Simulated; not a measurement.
# Pb2F2, RPBE: a self-consistent calculation at fixed positions

Program: an electronic-structure code (development build), plane waves with its own PAW datasets. The cell is a known structure type with other elements put in, then strained and with its atoms displaced. It was generated, and needn't be a real material.

## Input

Lengths are in Å, energies in eV and positions fractional. Keys for the starting density, mixing and convergence are left out.

```yaml
crystal:
  lattice:
    - [4.127553, -0.012967, 0.039901]
    - [-0.012967, 4.051707, 0.046328]
    - [0.050418, 0.058539, 5.172243]
  atoms:
    - { symbol: Pb, position: [0.987082, 0.518857, 0.248588] }
    - { symbol: Pb, position: [0.502396, 0.986326, 0.771695] }
    - { symbol: F, position: [0.995382, 0.997171, 0.012942] }
    - { symbol: F, position: [0.488082, 0.473179, 0.018552] }
kpoints:
  mp_grid: { grid: [4, 5, 4], shift: [0.5, 0.5, 0.0] }
magnetization:
  spin_polarized: false
scf:
  occupations: { method: fermi_dirac }
  lower_state_search: "off"
hamiltonian:
  pseudopotentials: { kind: paw }
  xc: rpbe
basis:
  ecutwfc: 420
```

## Result

- Free energy: -25462.9663 eV per cell, -6365.7416 eV per atom (its zero depends on the PAW datasets)
- Energy extrapolated to zero smearing: -25462.9137 eV per cell
- Valence electrons: 42
- k-points at the start of the run: 40
- Spin: not polarised

Electrons near each atom are the smooth valence density's integral over a sphere (radii in Å: Pb 1.40, F 0.96). The spheres may overlap, only waves up to 11 Å⁻¹ are summed, and the values aren't ionic charges.

| Atom | Electrons |
|---|---|
| Pb 1 | 11.91 |
| Pb 2 | 11.89 |
| F 3 | 6.73 |
| F 4 | 6.72 |

Long-wave Fourier components of the smooth valence density, as its integral over the cell times exp(-iG·r), in electrons:

| h k l | d, Å | Re | Im |
|---|---|---|---|
| 0 0 1 | 5.170 | 14.3 | -1.35 |
| 1 0 0 | 4.127 | -0.01 | 0.65 |
| 0 1 0 | 4.051 | 0.10 | 1.02 |
| 1 0 1 | 3.257 | -0.50 | -16.1 |
| 0 1 1 | 3.225 | 1.26 | 15.3 |
| 1 0 -1 | 3.195 | -1.47 | 15.3 |
| 0 1 -1 | 3.154 | 0.95 | -16.5 |
| 1 -1 0 | 2.901 | -3.52 | -1.14 |
| 1 1 0 | 2.881 | -3.74 | 1.29 |
| 0 0 2 | 2.585 | -2.54 | -0.39 |
| 1 1 1 | 2.550 | 9.65 | 0.47 |
| 1 -1 -1 | 2.533 | 10.8 | 0.68 |
| 1 -1 1 | 2.527 | 7.04 | -1.33 |
| 1 1 -1 | 2.486 | 7.90 | 2.22 |

This state isn't known to be the ground state.
